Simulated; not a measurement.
# CuS2Ag, a composed functional: a self-consistent calculation at fixed positions

Program: an electronic-structure code (development build), plane waves with its own PAW datasets. The cell is a known structure type with other elements put in, at an estimated volume. It was generated, and needn't be a real material.

## Input

Lengths are in Å, energies in eV and positions fractional. Keys for the starting density, mixing and convergence are left out.

```yaml
crystal:
  lattice:
    - [3.54696033, 0.0, 0.0]
    - [-1.77347966, 3.07176321, 0.0]
    - [-1.77347966, 1.02392073, 6.94308331]
  atoms:
    - { symbol: Cu, position: [0.0, 0.0, 0.0] }
    - { symbol: S, position: [0.73, 0.27, 0.19] }
    - { symbol: S, position: [0.274, 0.726, 0.822] }
    - { symbol: Ag, position: [0.155, 0.845, 0.465] }
kpoints:
  mp_grid: { grid: [6, 6, 3], shift: [0.0, 0.0, 0.5] }
magnetization:
  spin_polarized: false
scf:
  occupations: { method: fermi_dirac, width: 0.0299 }
  lower_state_search: "off"
hamiltonian:
  pseudopotentials: { kind: paw }
  xc: { exchange: pbe, correlation: lda }
basis:
  ecutwfc: 420
```

## Result

- Free energy: -16138.2766 eV per cell, -4034.5692 eV per atom (its zero depends on the PAW datasets)
- Energy extrapolated to zero smearing: -16138.2704 eV per cell
- Valence electrons: 50
- k-points at the start of the run: 34
- Spin: not polarised

Electrons near each atom are the smooth valence density's integral over a sphere (radii in Å: Cu 1.40, S 1.32, Ag 1.40). The spheres may overlap, only waves up to 11 Å⁻¹ are summed, and the values aren't ionic charges.

| Atom | Electrons |
|---|---|
| Cu 1 | 18.67 |
| S 2 | 5.30 |
| S 3 | 5.31 |
| Ag 4 | 17.94 |

Long-wave Fourier components of the smooth valence density, as its integral over the cell times exp(-iG·r), in electrons:

| h k l | d, Å | Re | Im |
|---|---|---|---|
| 0 0 1 | 6.943 | 5.04 | -3.93 |
| 0 0 2 | 3.471 | 23.5 | 6.24 |
| 0 1 0 | 3.039 | 21.0 | 10.5 |
| 1 0 0 | 3.039 | 21.0 | -10.5 |
| 1 -1 -1 | 3.039 | 21.0 | 10.5 |
| 0 1 1 | 2.946 | 4.90 | -11.5 |
| 1 0 -1 | 2.946 | 4.90 | 11.5 |
| 1 -1 0 | 2.946 | 4.90 | -11.5 |
| 0 1 -1 | 2.646 | 8.79 | -7.68 |
| 1 0 1 | 2.646 | 8.79 | 7.68 |
| 1 -1 -2 | 2.646 | 8.79 | -7.68 |
| 0 1 2 | 2.472 | 12.6 | 10.8 |
| 1 0 -2 | 2.472 | 12.6 | -10.8 |
| 1 -1 1 | 2.472 | 12.6 | 10.8 |

This state isn't known to be the ground state.
